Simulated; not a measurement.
# BaBr2, PBE0: a self-consistent calculation at fixed positions

Program: an electronic-structure code (development build), plane waves with its own PAW datasets. The cell is a known structure type with other elements put in, then strained and with its atoms displaced. It was generated, and needn't be a real material.

## Input

Lengths are in Å, energies in eV and positions fractional. Keys for the starting density, mixing and convergence are left out.

```yaml
crystal:
  lattice:
    - [0.011779, 3.705574, 3.879252]
    - [3.75429, -0.008893, 3.899924]
    - [3.844559, 3.816514, -0.099162]
  atoms:
    - { symbol: Ba, position: [0.101657, 0.010987, 0.020526] }
    - { symbol: Br, position: [0.295137, 0.233625, 0.210419] }
    - { symbol: Br, position: [0.785528, 0.707852, 0.784118] }
kpoints:
  mp_grid: { grid: [3, 3, 2], shift: [0, 0, 0] }
magnetization:
  spin_polarized: false
scf:
  occupations: { method: fermi_dirac }
hamiltonian:
  pseudopotentials: { kind: paw }
  xc: pbe0
basis:
  ecutwfc: 420
```

## Result

The hybrid ran on the mesh above. Its free energy and density were then corrected to a 4×4×4 mesh, by adding the change that a PBE run showed between the two meshes.

- Free energy: -11529.4833 eV per cell, -3843.1611 eV per atom (its zero depends on the PAW datasets)
- Valence electrons: 24
- k-points at the start of the run: 10
- Spin: not polarised

Electrons near each atom are the smooth valence density's integral over a sphere (radii in Å: Ba 1.40, Br 1.40). The spheres may overlap, only waves up to 11 Å⁻¹ are summed, and the values aren't ionic charges.

| Atom | Electrons |
|---|---|
| Ba 1 | 7.41 |
| Br 2 | 6.23 |
| Br 3 | 6.17 |

Long-wave Fourier components of the smooth valence density, as its integral over the cell times exp(-iG·r), in electrons:

| h k l | d, Å | Re | Im |
|---|---|---|---|
| 0 0 1 | 4.539 | 8.09 | -0.71 |
| 0 1 0 | 4.397 | 4.92 | -0.52 |
| 1 1 1 | 4.388 | 2.65 | -4.13 |
| 1 0 0 | 4.365 | 4.26 | -3.28 |
| 1 1 0 | 3.937 | -4.71 | -2.76 |
| 0 1 1 | 3.792 | -3.24 | -2.62 |
| 1 0 1 | 3.763 | -4.35 | -1.51 |
| 0 1 -1 | 2.763 | 7.55 | 0.96 |
| 1 0 -1 | 2.758 | 7.12 | -2.69 |
| 1 1 2 | 2.707 | 5.97 | -2.45 |
| 1 2 1 | 2.705 | 6.30 | -1.53 |
| 2 1 1 | 2.680 | 4.57 | -4.03 |
| 1 -1 0 | 2.636 | 6.16 | -3.26 |
| 1 1 -1 | 2.396 | 0.62 | -1.07 |

This state isn't known to be the ground state.
